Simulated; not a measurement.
# BiCoF6, LDA: a self-consistent calculation at fixed positions

Program: an electronic-structure code (development build), plane waves with its own PAW datasets. The cell is a known structure type with other elements put in, then strained and with its atoms displaced. It was generated, and needn't be a real material.

## Input

Lengths are in Å, energies in eV and positions fractional. Keys for the starting density, mixing and convergence are left out.

```yaml
crystal:
  lattice:
    - [2.654251, 4.484326, 0.01531]
    - [-2.688039, 4.503834, 0.10058]
    - [-0.065116, -2.936118, 4.780031]
  atoms:
    - { symbol: Bi, position: [0.509209, 0.498421, 0.498805] }
    - { symbol: Co, position: [0.995893, 0.007638, 0.007031] }
    - { symbol: F, position: [0.241715, 0.616311, 0.757409] }
    - { symbol: F, position: [0.897519, 0.238209, 0.753036] }
    - { symbol: F, position: [0.619341, 0.906373, 0.761795] }
    - { symbol: F, position: [0.757807, 0.381037, 0.240935] }
    - { symbol: F, position: [0.093737, 0.765631, 0.23852] }
    - { symbol: F, position: [0.387819, 0.099764, 0.243729] }
kpoints:
  mp_grid: { grid: [4, 4, 4], shift: [0.0, 0.0, 0.0] }
magnetization:
  spin_polarized: false
scf:
  occupations: { method: fermi_dirac }
  lower_state_search: "off"
hamiltonian:
  pseudopotentials: { kind: paw }
  xc: lda
basis:
  ecutwfc: 420
```

## Result

- Free energy: -21909.0015 eV per cell, -2738.6252 eV per atom (its zero depends on the PAW datasets)
- Energy extrapolated to zero smearing: -21908.9423 eV per cell
- Valence electrons: 74
- k-points at the start of the run: 36
- Spin: not polarised

Electrons near each atom are the smooth valence density's integral over a sphere (radii in Å: Bi 1.40, Co 1.39, F 0.96). The spheres may overlap, only waves up to 11 Å⁻¹ are summed, and the values aren't ionic charges.

| Atom | Electrons |
|---|---|
| Bi 1 | 12.85 |
| Co 2 | 16.64 |
| F 3 | 6.64 |
| F 4 | 6.68 |
| F 5 | 6.65 |
| F 6 | 6.67 |
| F 7 | 6.66 |
| F 8 | 6.65 |

Long-wave Fourier components of the smooth valence density, as its integral over the cell times exp(-iG·r), in electrons:

| h k l | d, Å | Re | Im |
|---|---|---|---|
| 0 0 1 | 4.816 | 5.59 | -0.70 |
| 0 1 0 | 4.439 | 5.87 | -1.05 |
| 1 0 0 | 4.345 | 5.30 | 1.43 |
| 1 1 -1 | 4.260 | 5.53 | 1.00 |
| 1 0 -1 | 3.892 | 26.2 | 0.35 |
| 1 1 0 | 3.859 | 26.7 | -0.04 |
| 0 1 -1 | 3.814 | 26.2 | 0.45 |
| 0 1 1 | 2.899 | 17.1 | -0.75 |
| 1 0 1 | 2.816 | 16.7 | -0.52 |
| 1 1 -2 | 2.781 | 16.3 | 0.55 |
| 1 -1 0 | 2.670 | 3.83 | 0.26 |
| 1 2 -1 | 2.620 | 3.76 | -0.24 |
| 2 1 -1 | 2.605 | 3.53 | 0.07 |
| 1 0 -2 | 2.459 | 3.87 | 2.02 |

This state isn't known to be the ground state.
